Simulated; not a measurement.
# Eu8As6, PBE: a self-consistent calculation at fixed positions

Program: an electronic-structure code (development build), plane waves with its own PAW datasets. The cell is strained, with displaced atoms. It was generated, and needn't be a real material.

## Input

Lengths are in Å, energies in eV and positions fractional. Keys for the starting density, mixing and convergence are left out.

```yaml
crystal:
  lattice:
    - [-4.609469, 4.530639, 4.528131]
    - [4.572844, -4.628767, 4.589634]
    - [4.588241, 4.607539, -4.626259]
  atoms:
    - { symbol: Eu, position: [0.132164, 0.141081, 0.128357] }
    - { symbol: Eu, position: [0.866522, 0.488629, 0.989647] }
    - { symbol: Eu, position: [0.522056, 0.003165, 0.384378] }
    - { symbol: Eu, position: [0.974856, 0.865012, 0.50327] }
    - { symbol: Eu, position: [0.436351, 0.521198, 0.023198] }
    - { symbol: Eu, position: [0.661905, 0.635562, 0.644642] }
    - { symbol: Eu, position: [0.976459, 0.332698, 0.486709] }
    - { symbol: Eu, position: [0.458108, 0.958501, 0.876525] }
    - { symbol: As, position: [0.240068, 0.629085, 0.363486] }
    - { symbol: As, position: [0.33384, 0.268673, 0.610576] }
    - { symbol: As, position: [0.765676, 0.894557, 0.142663] }
    - { symbol: As, position: [0.120197, 0.738266, 0.847287] }
    - { symbol: As, position: [0.645033, 0.400213, 0.260756] }
    - { symbol: As, position: [0.871315, 0.10876, 0.738554] }
kpoints:
  mp_grid: { grid: [3, 3, 3], shift: [0.5, 0.5, 0.0] }
magnetization:
  spin_polarized: false
scf:
  occupations: { method: fermi_dirac }
  lower_state_search: "off"
hamiltonian:
  pseudopotentials: { kind: paw }
  xc: pbe
basis:
  ecutwfc: 420
```

## Result

- Free energy: -99232.0405 eV per cell, -7088.0029 eV per atom (its zero depends on the PAW datasets)
- Energy extrapolated to zero smearing: -99228.7053 eV per cell
- Valence electrons: 226
- k-points at the start of the run: 14
- Spin: not polarised

Electrons near each atom are the smooth valence density's integral over a sphere (radii in Å: Eu 1.40, As 1.40). The spheres may overlap, only waves up to 11 Å⁻¹ are summed, and the values aren't ionic charges.

| Atom | Electrons |
|---|---|
| Eu 1 | 14.72 |
| Eu 2 | 14.73 |
| Eu 3 | 14.77 |
| Eu 4 | 14.82 |
| Eu 5 | 14.84 |
| Eu 6 | 14.76 |
| Eu 7 | 14.79 |
| Eu 8 | 14.85 |
| As 9 | 14.04 |
| As 10 | 14.10 |
| As 11 | 14.22 |
| As 12 | 14.23 |
| As 13 | 14.18 |
| As 14 | 14.19 |

Long-wave Fourier components of the smooth valence density, as its integral over the cell times exp(-iG·r), in electrons:

| h k l | d, Å | Re | Im |
|---|---|---|---|
| 0 1 -1 | 6.524 | 2.09 | 2.70 |
| 1 0 -1 | 6.488 | -10.5 | -7.01 |
| 1 -1 0 | 6.484 | 7.15 | 3.56 |
| 0 0 1 | 6.454 | -4.53 | -1.66 |
| 0 1 0 | 6.436 | -0.05 | 4.07 |
| 1 0 0 | 6.385 | 5.15 | 8.97 |
| 1 -1 -1 | 4.580 | -5.52 | -4.16 |
| 1 -1 1 | 4.568 | 2.76 | -4.61 |
| 1 1 -1 | 4.558 | 1.87 | -9.01 |
| 1 1 -2 | 3.760 | -7.78 | -15.5 |
| 1 -2 1 | 3.758 | 4.24 | -14.1 |
| 0 1 -2 | 3.756 | 6.89 | -1.42 |
| 1 0 -2 | 3.753 | -5.76 | -3.88 |
| 0 2 -1 | 3.746 | 12.6 | 12.8 |

This state isn't known to be the ground state.
